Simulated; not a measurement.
# Sn2Au2Mg2, a composed functional: a self-consistent calculation at fixed positions

Program: an electronic-structure code (development build), plane waves with its own PAW datasets. The cell is strained, with displaced atoms. It was generated, and needn't be a real material.

## Input

Lengths are in Å, energies in eV and positions fractional. Keys for the starting density, mixing and convergence are left out.

```yaml
crystal:
  lattice:
    - [-3.398274, -0.017662, 3.070773]
    - [3.315411, 0.042276, 2.987909]
    - [0.059938, 6.687518, 0.024614]
  atoms:
    - { symbol: Sn, position: [0.978958, 0.005159, 0.985932] }
    - { symbol: Sn, position: [0.470935, 0.526358, 0.509812] }
    - { symbol: Au, position: [0.957069, 0.49761, 0.257243] }
    - { symbol: Au, position: [0.509433, 0.003297, 0.759802] }
    - { symbol: Mg, position: [0.987955, 0.988205, 0.522991] }
    - { symbol: Mg, position: [0.490254, 0.496444, 0.016383] }
kpoints:
  mp_grid: { grid: [4, 4, 3], shift: [0.5, 0.5, 0.5] }
magnetization:
  spin_polarized: false
scf:
  occupations: { method: methfessel_paxton, width: 0.0187 }
  lower_state_search: "off"
hamiltonian:
  pseudopotentials: { kind: paw }
  xc:
    exchange: { pbe: { weight: 1.0, kappa: 0.469, mu: 0.2684 } }
    correlation: pbe
basis:
  ecutwfc: 420
```

## Result

- Free energy: -42351.4269 eV per cell, -7058.5711 eV per atom (its zero depends on the PAW datasets)
- Energy extrapolated to zero smearing: -42351.4269 eV per cell
- Valence electrons: 86
- k-points at the start of the run: 24
- Spin: not polarised

Electrons near each atom are the smooth valence density's integral over a sphere (radii in Å: Sn 1.40, Au 1.40, Mg 1.40). The spheres may overlap, only waves up to 11 Å⁻¹ are summed, and the values aren't ionic charges.

| Atom | Electrons |
|---|---|
| Sn 1 | 12.32 |
| Sn 2 | 12.29 |
| Au 3 | 17.93 |
| Au 4 | 18.03 |
| Mg 5 | 8.96 |
| Mg 6 | 8.96 |

Long-wave Fourier components of the smooth valence density, as its integral over the cell times exp(-iG·r), in electrons:

| h k l | d, Å | Re | Im |
|---|---|---|---|
| 0 0 1 | 6.686 | 0.29 | 2.19 |
| 1 0 0 | 4.556 | -0.45 | 4.57 |
| 0 1 0 | 4.439 | 0.11 | 1.28 |
| 1 0 -1 | 3.776 | -0.53 | 26.8 |
| 1 0 1 | 3.754 | 4.91 | -23.1 |
| 0 1 1 | 3.729 | 5.07 | 27.0 |
| 0 1 -1 | 3.668 | 5.13 | -32.0 |
| 1 -1 0 | 3.356 | 6.79 | 2.05 |
| 0 0 2 | 3.343 | 6.50 | -0.43 |
| 1 1 0 | 3.029 | 7.35 | 0.23 |
| 1 -1 -1 | 3.021 | 3.91 | -2.18 |
| 1 -1 1 | 2.978 | -3.47 | 0.10 |
| 1 1 1 | 2.767 | -4.22 | 1.37 |
| 1 1 -1 | 2.750 | 3.89 | -0.68 |

This state isn't known to be the ground state.
